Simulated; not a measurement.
# Ho3Ag3Ge3, a composed functional: a self-consistent calculation at fixed positions

Program: an electronic-structure code (development build), plane waves with its own PAW datasets. The cell is a slab in vacuum. It was generated, and needn't be a real material.

## Input

Lengths are in Å, energies in eV and positions fractional. Keys for the starting density, mixing and convergence are left out.

```yaml
crystal:
  lattice:
    - [4.031316, 0.0, 0.0]
    - [-0.385096, 7.011923, 0.0]
    - [0.0, 0.0, 13.198335]
  atoms:
    - { symbol: Ho, position: [0.02163, 0.521523, 0.058454] }
    - { symbol: Ho, position: [0.04886, 0.152329, 0.247306] }
    - { symbol: Ho, position: [0.043343, 0.644036, 0.323935] }
    - { symbol: Ag, position: [0.560101, 0.930675, 0.364438] }
    - { symbol: Ag, position: [0.536393, 0.442012, 0.208992] }
    - { symbol: Ag, position: [0.010681, 0.945458, 0.055066] }
    - { symbol: Ge, position: [0.507895, 0.18202, 0.060104] }
    - { symbol: Ge, position: [0.541455, 0.300933, 0.406322] }
    - { symbol: Ge, position: [0.531072, 0.805829, 0.177439] }
kpoints:
  mp_grid: { grid: [5, 3, 1], shift: [0.5, 0.0, 0.0] }
magnetization:
  spin_polarized: false
scf:
  occupations: { method: fermi_dirac, width: 0.0885 }
  lower_state_search: standard
hamiltonian:
  pseudopotentials: { kind: paw }
  xc: { exchange: r2scan, correlation: pbe }
basis:
  ecutwfc: 500
```

## Result

- Free energy: -69694.5631 eV per cell, -7743.8403 eV per atom (its zero depends on the PAW datasets)
- Energy extrapolated to zero smearing: -69694.0527 eV per cell
- Valence electrons: 162
- k-points at the start of the run: 8
- Spin: not polarised

Electrons near each atom are the smooth valence density's integral over a sphere (radii in Å: Ho 1.40, Ag 1.40, Ge 1.40). The spheres may overlap, only waves up to 11 Å⁻¹ are summed, and the values aren't ionic charges.

| Atom | Electrons |
|---|---|
| Ho 1 | 18.91 |
| Ho 2 | 18.97 |
| Ho 3 | 18.94 |
| Ag 4 | 18.21 |
| Ag 5 | 18.44 |
| Ag 6 | 18.16 |
| Ge 7 | 12.95 |
| Ge 8 | 12.73 |
| Ge 9 | 13.06 |

Long-wave Fourier components of the smooth valence density, as its integral over the cell times exp(-iG·r), in electrons:

| h k l | d, Å | Re | Im |
|---|---|---|---|
| 0 0 1 | 13.198 | 27.5 | -109 |
| 0 1 0 | 7.012 | 2.27 | -3.17 |
| 0 0 2 | 6.599 | -13.8 | -7.88 |
| 0 1 1 | 6.192 | -0.61 | 0.12 |
| 0 1 -1 | 6.192 | -0.71 | -1.77 |
| 0 1 2 | 4.806 | 2.52 | 1.41 |
| 0 1 -2 | 4.806 | 10.1 | -8.19 |
| 0 0 3 | 4.399 | 28.6 | -25.6 |
| 1 0 0 | 4.025 | -0.32 | 2.28 |
| 1 0 1 | 3.850 | 22.2 | 0.01 |
| 1 0 -1 | 3.850 | 19.5 | -9.44 |
| 0 1 3 | 3.727 | 10.6 | 0.80 |
| 0 1 -3 | 3.727 | 5.71 | 16.1 |
| 1 -1 0 | 3.577 | -6.01 | -12.5 |

This state isn't known to be the ground state.
